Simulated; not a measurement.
# HfCo2Sn, LDA: a self-consistent calculation at fixed positions

Program: an electronic-structure code (development build), plane waves with its own PAW datasets. The cell is a known structure type with other elements put in, at an estimated volume, with no exact symmetry. It was generated, and needn't be a real material.

## Input

Lengths are in Å, energies in eV and positions fractional. Keys for the starting density, mixing and convergence are left out.

```yaml
crystal:
  lattice:
    - [-0.003893, 3.120668, 3.126729]
    - [3.126115, -0.004282, 3.127119]
    - [3.118788, 3.113731, 0.003045]
  atoms:
    - { symbol: Hf, position: [0.544466, 0.497073, 0.479415] }
    - { symbol: Co, position: [0.692629, 0.770573, 0.773544], spin: 1.86, spin_axis: [0.0, 0.0, 1.0] }
    - { symbol: Sn, position: [0.00226, 0.012282, 0.991683] }
    - { symbol: Co, position: [0.313821, 0.18452, 0.214644], spin: 1.86, spin_axis: [0.90273, 0.0, 0.43022] }
kpoints:
  mp_grid: { grid: [5, 5, 5], shift: [0.5, 0.5, 0.0] }
magnetization:
  noncollinear: true
  spin_orbit: false
scf:
  occupations: { method: fermi_dirac, width: 0.0654 }
hamiltonian:
  pseudopotentials: { kind: paw }
  xc: lda
basis:
  ecutwfc: 420
```

## Result

The moments were held by a constraint that the input above leaves out: spin_locking {"lock_directions": true}.

- Free energy: -31483.1188 eV per cell, -7870.7797 eV per atom (its zero depends on the PAW datasets)
- Energy extrapolated to zero smearing: -31483.0941 eV per cell
- Valence electrons: 74
- k-points at the start of the run: 63
- Spin: spinor wavefunctions, with every site's spin moment under 0.01 μB

Electrons near each atom are the smooth valence density's integral over a sphere (radii in Å: Hf 1.40, Co 1.39, Sn 1.40). The spheres may overlap, only waves up to 11 Å⁻¹ are summed, and the values aren't ionic charges.

| Atom | Electrons |
|---|---|
| Hf 1 | 24.26 |
| Co 2 | 16.94 |
| Sn 3 | 12.59 |
| Co 4 | 16.96 |

Long-wave Fourier components of the smooth valence density, as the integral over the cell of the density times exp(-iG·r), in electrons:

| h k l | d, Å | Re | Im |
|---|---|---|---|
| 0 1 0 | 3.611 | -2.66 | -0.04 |
| 1 0 0 | 3.610 | -19.5 | 5.44 |
| 1 1 1 | 3.604 | -11.8 | 1.87 |
| 0 0 1 | 3.599 | -4.71 | -1.83 |
| 1 1 0 | 3.125 | 0.17 | -8.54 |
| 0 1 1 | 3.124 | 3.31 | -1.71 |
| 1 0 1 | 3.119 | 0.74 | -2.79 |
| 1 -1 0 | 2.212 | 35.1 | -6.24 |
| 1 2 1 | 2.211 | 37.9 | 3.57 |
| 2 1 1 | 2.209 | 37.9 | -2.99 |
| 1 0 -1 | 2.208 | 35.8 | -6.76 |
| 0 1 -1 | 2.207 | 39.7 | -0.10 |
| 1 1 2 | 2.204 | 39.0 | 3.94 |
| 0 2 1 | 1.886 | -17.8 | -6.16 |
